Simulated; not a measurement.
# Co4B2, r2SCAN: a self-consistent calculation at fixed positions

Program: an electronic-structure code (development build), plane waves with its own PAW datasets. The cell matches entry 1511063 of the Crystallography Open Database, at 0.973 times its volume per atom.

## Input

Lengths are in Å, energies in eV and positions fractional. Keys for the starting density, mixing and convergence are left out.

```yaml
crystal:
  lattice:
    - [-2.48536224, 2.48536224, 2.09095468]
    - [2.48536224, -2.48536224, 2.09095468]
    - [2.48536224, 2.48536224, -2.09095468]
  atoms:
    - { symbol: Co, position: [0.6663, 0.1663, 0.8326] }
    - { symbol: Co, position: [0.1663, 0.3337, 0.5] }
    - { symbol: Co, position: [0.3337, 0.8337, 0.1674] }
    - { symbol: Co, position: [0.8337, 0.6663, 0.5] }
    - { symbol: B, position: [0.25, 0.25, 0.0] }
    - { symbol: B, position: [0.75, 0.75, 0.0] }
kpoints:
  mp_grid: { grid: [6, 6, 5], shift: [0.5, 0.5, 0.0] }
magnetization:
  spin_polarized: false
scf:
  occupations: { method: fermi_dirac }
  lower_state_search: "off"
hamiltonian:
  pseudopotentials: { kind: paw }
  xc: r2scan
basis:
  ecutwfc: 500
```

## Result

- Free energy: -20839.5667 eV per cell, -3473.2611 eV per atom (its zero depends on the PAW datasets)
- Energy extrapolated to zero smearing: -20839.4019 eV per cell
- Valence electrons: 74
- k-points at the start of the run: 54
- Spin: not polarised

Electrons near each atom are the smooth valence density's integral over a sphere (radii in Å: Co 1.39, B 1.15). The spheres may overlap, only waves up to 11 Å⁻¹ are summed, and the values aren't ionic charges.

| Atom | Electrons |
|---|---|
| Co 1 | 17.43 |
| Co 2 | 17.43 |
| Co 3 | 17.43 |
| Co 4 | 17.43 |
| B 5 | 3.21 |
| B 6 | 3.21 |

Long-wave Fourier components of the smooth valence density, as its integral over the cell times exp(-iG·r), in electrons:

| h k l | d, Å | Re | Im |
|---|---|---|---|
| 0 0 1 | 3.515 | -10.3 | 0.00 |
| 1 -1 0 | 3.515 | -10.3 | 0.00 |
| 1 -1 1 | 2.485 | -20.6 | 0.00 |
| 1 -1 -1 | 2.485 | -20.6 | 0.00 |
| 1 1 -1 | 2.091 | 38.5 | 0.00 |
| 0 1 1 | 1.963 | 28.2 | 0.00 |
| 0 1 -2 | 1.963 | -28.2 | 0.00 |
| 1 0 1 | 1.963 | -28.2 | 0.00 |
| 1 0 -2 | 1.963 | 28.2 | 0.00 |
| 1 -2 0 | 1.963 | -28.2 | 0.00 |
| 1 -2 1 | 1.963 | 28.2 | 0.00 |
| 2 -1 0 | 1.963 | 28.2 | 0.00 |
| 2 -1 -1 | 1.963 | -28.2 | 0.00 |
| 0 2 -1 | 1.797 | -9.26 | 0.00 |

This state isn't known to be the ground state.
